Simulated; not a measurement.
# Na2As4In2K4, a composed functional: a self-consistent calculation at fixed positions

Program: an electronic-structure code (development build), plane waves with its own PAW datasets. The cell is a crystal's, with a point defect. It was generated, and needn't be a real material.

## Input

Lengths are in Å, energies in eV and positions fractional. Keys for the starting density, mixing and convergence are left out.

```yaml
crystal:
  lattice:
    - [-0.019241, 0.09339, 6.750143]
    - [6.84744, 0.0237, -0.019207]
    - [3.460097, 7.522068, -3.279429]
  atoms:
    - { symbol: Na, position: [0.282701, 0.006976, 0.007956] }
    - { symbol: Na, position: [0.729161, 0.992748, 0.990646] }
    - { symbol: As, position: [0.606102, 0.619706, 0.205866] }
    - { symbol: As, position: [0.386806, 0.405083, 0.790432] }
    - { symbol: As, position: [0.862662, 0.836059, 0.789282] }
    - { symbol: As, position: [0.089973, 0.199037, 0.192945] }
    - { symbol: In, position: [0.752559, 0.497605, 0.99947] }
    - { symbol: In, position: [0.262065, 0.513933, 0.003613] }
    - { symbol: K, position: [0.810362, 0.3991, 0.653399] }
    - { symbol: K, position: [0.175889, 0.595131, 0.352114] }
    - { symbol: K, position: [0.671391, 0.072093, 0.363337] }
    - { symbol: K, position: [0.298686, 0.940139, 0.640853] }
kpoints:
  mp_grid: { grid: [3, 3, 3], shift: [0.5, 0.0, 0.5] }
magnetization:
  spin_polarized: false
scf:
  occupations: { method: fermi_dirac }
  lower_state_search: "off"
hamiltonian:
  pseudopotentials: { kind: paw }
  xc: { exchange: r2scan, correlation: pbe }
basis:
  ecutwfc: 500
```

## Result

- Free energy: -39834.6005 eV per cell, -3319.5500 eV per atom (its zero depends on the PAW datasets)
- Energy extrapolated to zero smearing: -39834.6005 eV per cell
- Valence electrons: 140
- k-points at the start of the run: 14
- Spin: not polarised

Electrons near each atom are the smooth valence density's integral over a sphere (radii in Å: Na 1.40, As 1.40, In 1.40, K 1.40). The spheres may overlap, only waves up to 11 Å⁻¹ are summed, and the values aren't ionic charges.

| Atom | Electrons |
|---|---|
| Na 1 | 8.30 |
| Na 2 | 8.33 |
| As 3 | 14.12 |
| As 4 | 14.10 |
| As 5 | 14.08 |
| As 6 | 14.11 |
| In 7 | 11.47 |
| In 8 | 11.41 |
| K 9 | 7.84 |
| K 10 | 7.84 |
| K 11 | 7.85 |
| K 12 | 7.84 |

Long-wave Fourier components of the smooth valence density, as the integral over the cell of the density times exp(-iG·r), in electrons:

| h k l | d, Å | Re | Im |
|---|---|---|---|
| 0 0 1 | 7.555 | 36.5 | 0.75 |
| 0 1 1 | 6.253 | -14.8 | 2.22 |
| 1 0 0 | 6.226 | -3.70 | 2.48 |
| 0 1 0 | 6.220 | -14.5 | 0.50 |
| 1 0 -1 | 6.099 | -0.61 | 1.72 |
| 1 -1 -1 | 4.820 | 2.68 | -0.02 |
| 1 1 0 | 4.792 | -0.68 | -0.40 |
| 1 1 1 | 4.093 | -29.7 | -0.58 |
| 1 -1 0 | 4.091 | 23.3 | 6.67 |
| 1 0 1 | 4.091 | -3.95 | -0.81 |
| 0 1 2 | 4.071 | -1.19 | -0.28 |
| 0 1 -1 | 4.043 | -2.77 | -1.72 |
| 1 -1 -2 | 4.037 | -25.7 | -2.93 |
| 1 1 -1 | 4.002 | 21.9 | -3.48 |

This state isn't known to be the ground state.
